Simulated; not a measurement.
# O6GdMoBa2, PBE +U: a self-consistent calculation at fixed positions

Program: an electronic-structure code (development build), plane waves with its own PAW datasets. The cell is a known structure type with other elements put in, at an estimated volume. It was generated, and needn't be a real material.

## Input

Lengths are in Å, energies in eV and positions fractional. Keys for the starting density, mixing and convergence are left out.

```yaml
crystal:
  lattice:
    - [-0.00136406, 6.04310705, 0.0]
    - [6.03997417, 0.0, 0.0]
    - [-3.01756204, 3.01094211, -4.34512524]
  atoms:
    - { symbol: O, position: [0.2691, 0.7349, 0.4678] }
    - { symbol: O, position: [0.7309, 0.2651, 0.5322] }
    - { symbol: O, position: [0.2248, 0.6892, 0.0004] }
    - { symbol: O, position: [0.7752, 0.3108, 0.9996] }
    - { symbol: Gd, position: [0.0, 0.0, 0.0], spin: 7.0 }
    - { symbol: Mo, position: [0.5, 0.5, 0.0], spin: 2.0 }
    - { symbol: O, position: [0.3123, 0.2481, 0.9902] }
    - { symbol: O, position: [0.6877, 0.7519, 0.0098] }
    - { symbol: Ba, position: [0.7504, 0.7413, 0.4832] }
    - { symbol: Ba, position: [0.2496, 0.2587, 0.5168] }
kpoints:
  mp_grid: { grid: [4, 4, 4], shift: [0.5, 0.0, 0.0] }
magnetization:
  spin_polarized: true
scf:
  occupations: { method: gaussian, width: 0.0914 }
hamiltonian:
  pseudopotentials: { kind: paw }
  xc: pbe
  hubbard:
    projectors: all-electron-ortho-atomic
    sites:
      - { species: Gd, l: f, u_eff: 4.03 }
      - { species: O, l: p, u_eff: 0.0 }
    v: [{ species: [Gd, O], l: [f, p], v: 0.49, r_cut: 2.775 }]
basis:
  ecutwfc: 420
```

## Result

- Free energy: -29604.2844 eV per cell, -2960.4284 eV per atom (its zero depends on the PAW datasets)
- Energy extrapolated to zero smearing: -29604.2769 eV per cell
- Valence electrons: 88
- k-points at the start of the run: 32
- Spin: collinear
- Total spin moment of the cell: about 8.0 μB

Electrons near each atom are the smooth valence density's integral over a sphere (radii in Å: O 0.95, Gd 1.40, Mo 1.40, Ba 1.40). The spheres may overlap, only waves up to 11 Å⁻¹ are summed, and the values aren't ionic charges. The spin moments are the program's own, from other spheres that don't overlap.

| Atom | Electrons | Spin moment, μB |
|---|---|---|
| O 1 | 5.66 | 0.00 |
| O 2 | 5.66 | 0.00 |
| O 3 | 5.68 | 0.01 |
| O 4 | 5.68 | 0.01 |
| Gd 5 | 15.80 | 6.86 |
| Mo 6 | 13.37 | 0.45 |
| O 7 | 5.71 | -0.01 |
| O 8 | 5.71 | -0.01 |
| Ba 9 | 7.35 | 0.01 |
| Ba 10 | 7.35 | 0.01 |

Long-wave Fourier components of the smooth valence density, as its integral over the cell times exp(-iG·r), in electrons:

| h k l | d, Å | Re | Im |
|---|---|---|---|
| 1 0 0 | 4.967 | -0.32 | 0.00 |
| 0 1 0 | 4.961 | -2.33 | 0.00 |
| 0 1 -1 | 4.958 | -3.13 | 0.00 |
| 1 0 1 | 4.956 | 2.00 | 0.00 |
| 0 0 1 | 4.345 | 22.9 | 0.00 |
| 1 -1 1 | 4.272 | 22.2 | 0.00 |
| 1 1 0 | 4.271 | 21.9 | 0.00 |
| 1 -1 0 | 3.050 | 15.7 | 0.00 |
| 1 1 -1 | 3.048 | 15.8 | 0.00 |
| 1 1 1 | 3.044 | 15.3 | 0.00 |
| 1 -1 2 | 3.043 | 15.9 | 0.00 |
| 2 0 1 | 3.022 | 18.6 | 0.00 |
| 0 2 -1 | 3.020 | 18.4 | 0.00 |
| 1 0 -1 | 2.615 | 2.50 | 0.00 |

This state isn't known to be the ground state.
